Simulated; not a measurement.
# Na4Hg4, r2SCAN: a self-consistent calculation at fixed positions

Program: an electronic-structure code (development build), plane waves with its own PAW datasets. The cell is strained, with displaced atoms. It was generated, and needn't be a real material.

## Input

Lengths are in Å, energies in eV and positions fractional. Keys for the starting density, mixing and convergence are left out.

```yaml
crystal:
  lattice:
    - [3.62296, 5.667038, 0.046276]
    - [3.59537, -5.648653, -0.064036]
    - [0.012869, -0.053265, -5.447342]
  atoms:
    - { symbol: Na, position: [0.393644, 0.643941, 0.748763] }
    - { symbol: Na, position: [0.600608, 0.376747, 0.263274] }
    - { symbol: Hg, position: [0.344992, 0.142742, 0.772876] }
    - { symbol: Hg, position: [0.677951, 0.848781, 0.288563] }
    - { symbol: Hg, position: [0.118189, 0.340913, 0.245156] }
    - { symbol: Hg, position: [0.874267, 0.719601, 0.77164] }
    - { symbol: Na, position: [0.803899, 0.139244, 0.73281] }
    - { symbol: Na, position: [0.155389, 0.794255, 0.207446] }
kpoints:
  mp_grid: { grid: [3, 3, 4], shift: [0.5, 0.0, 0.0] }
magnetization:
  spin_polarized: false
scf:
  occupations: { method: cold, width: 0.0449 }
  lower_state_search: "off"
hamiltonian:
  pseudopotentials: { kind: paw }
  xc: r2scan
basis:
  ecutwfc: 500
```

## Result

- Free energy: -61267.3218 eV per cell, -7658.4152 eV per atom (its zero depends on the PAW datasets)
- Energy extrapolated to zero smearing: -61267.3212 eV per cell
- Valence electrons: 116
- k-points at the start of the run: 19
- Spin: not polarised

Electrons near each atom are the smooth valence density's integral over a sphere (radii in Å: Na 1.40, Hg 1.40). The spheres may overlap, only waves up to 11 Å⁻¹ are summed, and the values aren't ionic charges.

| Atom | Electrons |
|---|---|
| Na 1 | 8.25 |
| Na 2 | 8.24 |
| Hg 3 | 18.54 |
| Hg 4 | 18.56 |
| Hg 5 | 18.54 |
| Hg 6 | 18.56 |
| Na 7 | 8.26 |
| Na 8 | 8.27 |

Long-wave Fourier components of the smooth valence density, as the integral over the cell of the density times exp(-iG·r), in electrons:

| h k l | d, Å | Re | Im |
|---|---|---|---|
| 1 0 0 | 6.099 | 2.12 | 2.59 |
| 0 1 0 | 6.071 | 5.00 | 5.35 |
| 1 -1 0 | 5.657 | 18.2 | 2.30 |
| 0 0 1 | 5.447 | 1.72 | 0.44 |
| 0 1 1 | 4.084 | -3.23 | 9.49 |
| 1 0 -1 | 4.075 | 2.69 | -2.62 |
| 1 0 1 | 4.050 | 4.41 | -10.7 |
| 0 1 -1 | 4.025 | 1.38 | -9.78 |
| 1 -1 -1 | 3.962 | -29.1 | -11.1 |
| 1 -1 1 | 3.886 | 27.1 | -5.18 |
| 1 1 0 | 3.609 | -26.9 | 9.70 |
| 2 -1 0 | 3.349 | -8.74 | 10.6 |
| 1 -2 0 | 3.336 | -2.63 | -8.67 |
| 2 0 0 | 3.050 | -15.6 | -0.04 |

This state isn't known to be the ground state.
